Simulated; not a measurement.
# Br4Al4La6, PBE: a self-consistent calculation at fixed positions

Program: an electronic-structure code (development build), plane waves with its own PAW datasets. The cell is a known structure type with other elements put in, at an estimated volume. It was generated, and needn't be a real material.

## Input

Lengths are in Å, energies in eV and positions fractional. Keys for the starting density, mixing and convergence are left out.

```yaml
crystal:
  lattice:
    - [0.0, 4.111881, 0.0]
    - [9.393402, -2.05594, 0.0]
    - [-3.251463, 2.05594, -10.026672]
  atoms:
    - { symbol: Br, position: [0.57516, 0.98286, 0.83254] }
    - { symbol: Br, position: [0.42484, 0.01714, 0.16746] }
    - { symbol: Al, position: [0.07274, 0.61374, 0.46826] }
    - { symbol: Al, position: [0.92726, 0.38626, 0.53174] }
    - { symbol: La, position: [0.46514, 0.62346, 0.69318] }
    - { symbol: La, position: [0.53486, 0.37654, 0.30682] }
    - { symbol: La, position: [0.1689, 0.94798, 0.61018] }
    - { symbol: La, position: [0.8311, 0.05202, 0.38982] }
    - { symbol: La, position: [0.24622, 0.68896, 0.19652] }
    - { symbol: La, position: [0.75378, 0.31104, 0.80348] }
    - { symbol: Br, position: [0.85877, 0.65994, 0.9424] }
    - { symbol: Br, position: [0.14123, 0.34006, 0.0576] }
    - { symbol: Al, position: [0.65929, 0.73369, 0.41511] }
    - { symbol: Al, position: [0.34071, 0.26631, 0.58489] }
kpoints:
  mp_grid: { grid: [5, 2, 2], shift: [0.5, 0.0, 0.5] }
magnetization:
  spin_polarized: false
scf:
  occupations: { method: fermi_dirac, width: 0.0131 }
  lower_state_search: "off"
hamiltonian:
  pseudopotentials: { kind: paw }
  xc: pbe
basis:
  ecutwfc: 420
```

## Result

- Free energy: -50796.6588 eV per cell, -3628.3328 eV per atom (its zero depends on the PAW datasets)
- Energy extrapolated to zero smearing: -50796.6547 eV per cell
- Valence electrons: 106
- k-points at the start of the run: 10
- Spin: not polarised

Electrons near each atom are the smooth valence density's integral over a sphere (radii in Å: Br 1.40, Al 1.40, La 1.40). The spheres may overlap, only waves up to 11 Å⁻¹ are summed, and the values aren't ionic charges.

| Atom | Electrons |
|---|---|
| Br 1 | 6.12 |
| Br 2 | 6.12 |
| Al 3 | 2.47 |
| Al 4 | 2.47 |
| La 5 | 8.27 |
| La 6 | 8.27 |
| La 7 | 8.31 |
| La 8 | 8.31 |
| La 9 | 8.24 |
| La 10 | 8.24 |
| Br 11 | 6.10 |
| Br 12 | 6.10 |
| Al 13 | 2.39 |
| Al 14 | 2.39 |

Long-wave Fourier components of the smooth valence density, as its integral over the cell times exp(-iG·r), in electrons:

| h k l | d, Å | Re | Im |
|---|---|---|---|
| 0 0 1 | 10.027 | -7.10 | 0.00 |
| 0 1 0 | 8.935 | -1.32 | 0.00 |
| 0 1 -1 | 8.010 | -5.75 | 0.00 |
| 0 1 1 | 5.836 | -7.69 | 0.00 |
| 0 1 -2 | 5.094 | -6.03 | 0.00 |
| 0 0 2 | 5.013 | -12.3 | 0.00 |
| 0 2 -1 | 4.649 | -7.38 | 0.00 |
| 0 2 0 | 4.468 | 3.95 | 0.00 |
| 0 2 -2 | 4.005 | 1.43 | 0.00 |
| 1 0 0 | 3.983 | -6.72 | 0.00 |
| 1 -1 1 | 3.983 | -6.73 | 0.00 |
| 0 1 2 | 3.890 | 9.98 | 0.00 |
| 1 0 1 | 3.878 | -6.73 | 0.00 |
| 1 -1 0 | 3.878 | -6.72 | 0.00 |

This state isn't known to be the ground state.
